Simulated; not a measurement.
# Sb2Na2Ti3ORu, a composed functional: a self-consistent calculation at fixed positions

Program: an electronic-structure code (development build), plane waves with its own PAW datasets. The cell is a stack of two films. It was generated, and needn't be a real material.

## Input

Lengths are in Å, energies in eV and positions fractional. Keys for the starting density, mixing and convergence are left out.

```yaml
crystal:
  lattice:
    - [4.248895, 0.147422, 0.03858]
    - [0.125364, 3.564879, -0.027219]
    - [0.11053, -0.091702, 11.998585]
  atoms:
    - { symbol: Sb, position: [0.993357, 0.539352, 0.191485] }
    - { symbol: Sb, position: [0.950602, 0.428667, 0.578242] }
    - { symbol: Na, position: [0.48218, 0.885757, 0.671643] }
    - { symbol: Na, position: [0.46318, 0.942915, 0.114203] }
    - { symbol: Ti, position: [0.469353, 0.473116, 0.3757] }
    - { symbol: Ti, position: [0.958694, 0.925359, 0.381435] }
    - { symbol: O, position: [0.530103, 0.960711, 0.391036] }
    - { symbol: Ru, position: [0.889211, 0.779436, 0.876805] }
    - { symbol: Ti, position: [0.404729, 0.233229, 0.879261] }
kpoints:
  mp_grid: { grid: [4, 5, 2], shift: [0.5, 0.5, 0.0] }
magnetization:
  spin_polarized: false
scf:
  occupations: { method: fermi_dirac }
  lower_state_search: "off"
hamiltonian:
  pseudopotentials: { kind: paw }
  xc:
    exchange: { pbe: { weight: 1.0, kappa: 0.623, mu: 0.1518 } }
    correlation: { pbe: { weight: 1.0, beta: 0.0416 } }
basis:
  ecutwfc: 420
```

## Result

- Free energy: -29675.4405 eV per cell, -3297.2712 eV per atom (its zero depends on the PAW datasets)
- Energy extrapolated to zero smearing: -29675.3311 eV per cell
- Valence electrons: 106
- k-points at the start of the run: 20
- Spin: not polarised

Electrons near each atom are the smooth valence density's integral over a sphere (radii in Å: Sb 1.40, Na 1.40, Ti 1.40, O 0.95, Ru 1.40). The spheres may overlap, only waves up to 11 Å⁻¹ are summed, and the values aren't ionic charges.

| Atom | Electrons |
|---|---|
| Sb 1 | 13.25 |
| Sb 2 | 13.14 |
| Na 3 | 8.48 |
| Na 4 | 8.47 |
| Ti 5 | 11.88 |
| Ti 6 | 11.47 |
| O 7 | 5.93 |
| Ru 8 | 14.85 |
| Ti 9 | 10.66 |

Long-wave Fourier components of the smooth valence density, as its integral over the cell times exp(-iG·r), in electrons:

| h k l | d, Å | Re | Im |
|---|---|---|---|
| 0 0 1 | 11.996 | -6.87 | -5.60 |
| 0 0 2 | 5.998 | -2.90 | 16.2 |
| 1 0 0 | 4.240 | 4.15 | 5.84 |
| 1 0 1 | 4.022 | -4.76 | -5.13 |
| 0 0 3 | 3.999 | -7.34 | 6.54 |
| 1 0 -1 | 3.974 | 0.40 | -0.72 |
| 0 1 0 | 3.558 | -0.24 | 11.6 |
| 1 0 2 | 3.494 | -3.17 | -3.09 |
| 1 0 -2 | 3.432 | 3.63 | 6.69 |
| 0 1 -1 | 3.426 | 3.68 | -1.45 |
| 0 1 1 | 3.396 | 7.88 | 8.48 |
| 0 1 -2 | 3.082 | 2.84 | -14.2 |
| 0 1 2 | 3.038 | 0.17 | 2.64 |
| 0 0 4 | 2.999 | -47.0 | 9.20 |

This state isn't known to be the ground state.
